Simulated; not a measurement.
# Na4O8Cr2, r2SCAN: a self-consistent calculation at fixed positions

Program: an electronic-structure code (development build), plane waves with its own PAW datasets. The cell is a slab in vacuum. It was generated, and needn't be a real material.

## Input

Lengths are in Å, energies in eV and positions fractional. Keys for the starting density, mixing and convergence are left out.

```yaml
crystal:
  lattice:
    - [5.46746, 0.0, 0.0]
    - [0.042592, -7.284751, 0.0]
    - [0.0, 0.0, 20.65018461]
  atoms:
    - { symbol: Na, position: [0.834419, 0.783617, 0.57015116] }
    - { symbol: Na, position: [0.71271, 0.244527, 0.4355284] }
    - { symbol: O, position: [0.332128, 0.766878, 0.57506802] }
    - { symbol: O, position: [0.209858, 0.254142, 0.42870517] }
    - { symbol: O, position: [0.502436, 0.250582, 0.55335506] }
    - { symbol: O, position: [0.102718, 0.754762, 0.44200868] }
    - { symbol: O, position: [0.9093, 0.457747, 0.5505035] }
    - { symbol: O, position: [0.625848, 0.945313, 0.44011904] }
    - { symbol: O, position: [0.692728, 0.555763, 0.43207686] }
    - { symbol: O, position: [0.919113, 0.074489, 0.5594095] }
    - { symbol: Na, position: [0.273691, 0.036718, 0.49909168] }
    - { symbol: Na, position: [0.283247, 0.524185, 0.49452386] }
    - { symbol: Cr, position: [0.812714, 0.744878, 0.4116186] }
    - { symbol: Cr, position: [0.800868, 0.275256, 0.5883814] }
kpoints:
  mp_grid: { grid: [4, 3, 1], shift: [0.5, 0.5, 0.0] }
magnetization:
  spin_polarized: false
scf:
  occupations: { method: fermi_dirac }
  lower_state_search: "off"
hamiltonian:
  pseudopotentials: { kind: paw }
  xc: r2scan
efield:
  axis: 3
  dipole_correction: true
basis:
  ecutwfc: 500
```

## Result

- Free energy: -17261.0279 eV per cell, -1232.9306 eV per atom (its zero depends on the PAW datasets)
- Energy extrapolated to zero smearing: -17260.6953 eV per cell
- Valence electrons: 112
- k-points at the start of the run: 6
- Spin: not polarised

Electrons near each atom are the smooth valence density's integral over a sphere (radii in Å: Na 1.40, O 0.95, Cr 1.40). The spheres may overlap, only waves up to 11 Å⁻¹ are summed, and the values aren't ionic charges.

| Atom | Electrons |
|---|---|
| Na 1 | 8.25 |
| Na 2 | 8.29 |
| O 3 | 5.33 |
| O 4 | 5.36 |
| O 5 | 5.54 |
| O 6 | 5.60 |
| O 7 | 5.65 |
| O 8 | 5.52 |
| O 9 | 5.73 |
| O 10 | 5.63 |
| Na 11 | 8.45 |
| Na 12 | 8.35 |
| Cr 13 | 15.09 |
| Cr 14 | 14.97 |

Long-wave Fourier components of the smooth valence density, as its integral over the cell times exp(-iG·r), in electrons:

| h k l | d, Å | Re | Im |
|---|---|---|---|
| 0 0 1 | 20.650 | -102 | -0.75 |
| 0 0 2 | 10.325 | 74.2 | 1.37 |
| 0 1 0 | 7.285 | -0.16 | -0.92 |
| 0 0 3 | 6.883 | -37.1 | -1.75 |
| 0 1 1 | 6.870 | 8.06 | 1.92 |
| 0 1 -1 | 6.870 | -8.00 | 0.51 |
| 0 1 2 | 5.952 | -12.9 | -3.20 |
| 0 1 -2 | 5.952 | 13.5 | -0.75 |
| 1 0 0 | 5.467 | 8.64 | 21.9 |
| 1 0 1 | 5.285 | -7.22 | -15.3 |
| 1 0 -1 | 5.285 | -7.21 | -19.7 |
| 0 0 4 | 5.162 | 0.26 | 1.83 |
| 0 1 3 | 5.003 | 13.3 | 4.30 |
| 0 1 -3 | 5.003 | -14.4 | 1.44 |

This state isn't known to be the ground state.
